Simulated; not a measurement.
# Ga3LaPd2, a composed functional: a self-consistent calculation at fixed positions

Program: an electronic-structure code (development build), plane waves with its own PAW datasets. The cell is strained, with displaced atoms. It was generated, and needn't be a real material.

## Input

Lengths are in Å, energies in eV and positions fractional. Keys for the starting density, mixing and convergence are left out.

```yaml
crystal:
  lattice:
    - [5.333764, 0.01757, -0.025055]
    - [-2.651666, 4.506968, 0.012597]
    - [-0.019679, 6.4e-05, 4.216275]
  atoms:
    - { symbol: Ga, position: [0.492947, 0.999624, 0.488846] }
    - { symbol: Ga, position: [0.506172, 0.508271, 0.479079] }
    - { symbol: Ga, position: [0.005051, 0.507593, 0.493089] }
    - { symbol: La, position: [0.994324, 0.980026, 0.977313] }
    - { symbol: Pd, position: [0.338705, 0.668812, 0.981934] }
    - { symbol: Pd, position: [0.647122, 0.315805, 0.9693] }
kpoints:
  mp_grid: { grid: [4, 4, 4], shift: [0.5, 0.5, 0.0] }
magnetization:
  spin_polarized: false
scf:
  occupations: { method: fermi_dirac, width: 0.1243 }
  lower_state_search: "off"
hamiltonian:
  pseudopotentials: { kind: paw }
  xc: { exchange: { pbe: 0.5, slater: 0.5 }, correlation: vwn5 }
basis:
  ecutwfc: 420
```

## Result

- Free energy: -31357.6983 eV per cell, -5226.2831 eV per atom (its zero depends on the PAW datasets)
- Energy extrapolated to zero smearing: -31357.6364 eV per cell
- Valence electrons: 86
- k-points at the start of the run: 32
- Spin: not polarised

Electrons near each atom are the smooth valence density's integral over a sphere (radii in Å: Ga 1.40, La 1.40, Pd 1.40). The spheres may overlap, only waves up to 11 Å⁻¹ are summed, and the values aren't ionic charges.

| Atom | Electrons |
|---|---|
| Ga 1 | 12.45 |
| Ga 2 | 12.40 |
| Ga 3 | 12.34 |
| La 4 | 8.29 |
| Pd 5 | 17.61 |
| Pd 6 | 17.60 |

Long-wave Fourier components of the smooth valence density, as its integral over the cell times exp(-iG·r), in electrons:

| h k l | d, Å | Re | Im |
|---|---|---|---|
| 1 0 0 | 4.606 | -20.8 | -0.91 |
| 1 -1 0 | 4.579 | -18.5 | -1.06 |
| 0 1 0 | 4.516 | -17.2 | 1.34 |
| 0 0 1 | 4.216 | 2.90 | 2.69 |
| 1 0 -1 | 3.123 | 0.69 | -0.18 |
| 1 -1 -1 | 3.114 | 1.15 | 1.56 |
| 1 0 1 | 3.098 | -0.73 | -0.27 |
| 1 -1 1 | 3.089 | 2.84 | -1.13 |
| 0 1 1 | 3.082 | 3.71 | -0.84 |
| 0 1 -1 | 3.082 | 1.84 | -0.78 |
| 2 -1 0 | 2.667 | 15.5 | 1.77 |
| 1 1 0 | 2.629 | 15.0 | 1.92 |
| 1 -2 0 | 2.614 | 15.1 | -2.08 |
| 2 0 0 | 2.303 | 18.8 | -0.83 |

This state isn't known to be the ground state.
